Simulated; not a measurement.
# O4F4Cu4, PBE +U: a self-consistent calculation at fixed positions

Program: an electronic-structure code (development build), plane waves with its own PAW datasets. The cell is a known structure type with other elements put in, at an estimated volume. It was generated, and needn't be a real material.

## Input

Lengths are in Å, energies in eV and positions fractional. Keys for the starting density, mixing and convergence are left out.

```yaml
crystal:
  lattice:
    - [0.0, 0.0, 4.29238831]
    - [4.07574579, -4.07574579, 2.14619416]
    - [4.07574579, 4.07574579, -2.14619416]
  atoms:
    - { symbol: O, position: [0.0, 0.2917, 0.2917] }
    - { symbol: O, position: [0.2917, 0.7083, 0.2917] }
    - { symbol: O, position: [0.0, 0.7083, 0.7083] }
    - { symbol: O, position: [0.7083, 0.2917, 0.7083] }
    - { symbol: F, position: [0.1736, 0.3264, 0.6736] }
    - { symbol: F, position: [0.5, 0.3264, 0.3264] }
    - { symbol: F, position: [0.8264, 0.6736, 0.3264] }
    - { symbol: F, position: [0.5, 0.6736, 0.6736] }
    - { symbol: Cu, position: [0.1483, 0.0, 0.2966] }
    - { symbol: Cu, position: [0.1483, 0.7034, 0.0] }
    - { symbol: Cu, position: [0.8517, 0.0, 0.7034] }
    - { symbol: Cu, position: [0.8517, 0.2966, 0.0] }
kpoints:
  mp_grid: { grid: [5, 3, 3], shift: [0.0, 0.0, 0.0] }
magnetization:
  spin_polarized: true
scf:
  occupations: { method: fermi_dirac }
hamiltonian:
  pseudopotentials: { kind: paw }
  xc: pbe
  hubbard:
    projectors: all-electron-ortho-atomic
    sites: [{ species: Cu, l: d, u_eff: 3.33 }]
basis:
  ecutwfc: 420
```

## Result

- Free energy: -31976.5815 eV per cell, -2664.7151 eV per atom (its zero depends on the PAW datasets)
- Energy extrapolated to zero smearing: -31976.4041 eV per cell
- Valence electrons: 128
- k-points at the start of the run: 16
- Spin: collinear
- Total spin moment of the cell: about 2.2 μB

Electrons near each atom are the smooth valence density's integral over a sphere (radii in Å: O 0.95, F 0.96, Cu 1.40). The spheres may overlap, only waves up to 11 Å⁻¹ are summed, and the values aren't ionic charges. The spin moments are the program's own, from other spheres that don't overlap.

| Atom | Electrons | Spin moment, μB |
|---|---|---|
| O 1 | 5.64 | 0.18 |
| O 2 | 5.64 | 0.18 |
| O 3 | 5.64 | 0.18 |
| O 4 | 5.64 | 0.18 |
| F 5 | 6.47 | 0.14 |
| F 6 | 6.47 | 0.14 |
| F 7 | 6.47 | 0.14 |
| F 8 | 6.47 | 0.14 |
| Cu 9 | 19.91 | 0.15 |
| Cu 10 | 19.91 | 0.15 |
| Cu 11 | 19.91 | 0.15 |
| Cu 12 | 19.91 | 0.15 |

Long-wave Fourier components of the smooth valence density, as its integral over the cell times exp(-iG·r), in electrons:

| h k l | d, Å | Re | Im |
|---|---|---|---|
| 0 0 1 | 5.764 | 6.80 | 0.00 |
| 0 1 0 | 5.764 | 6.80 | 0.00 |
| 0 1 1 | 4.076 | -11.8 | 0.00 |
| 0 1 -1 | 4.076 | -11.8 | 0.00 |
| 1 1 -1 | 3.798 | 38.5 | 0.00 |
| 1 0 0 | 3.798 | 38.5 | 0.00 |
| 1 0 -1 | 3.798 | 38.5 | 0.00 |
| 1 1 0 | 3.798 | 38.5 | 0.00 |
| 0 0 2 | 2.882 | -22.1 | 0.00 |
| 0 2 0 | 2.882 | -22.1 | 0.00 |
| 1 0 -2 | 2.779 | -8.04 | 0.00 |
| 1 1 1 | 2.779 | -8.04 | 0.00 |
| 1 1 -2 | 2.779 | -8.04 | 0.00 |
| 1 2 0 | 2.779 | -8.04 | 0.00 |

This state isn't known to be the ground state.
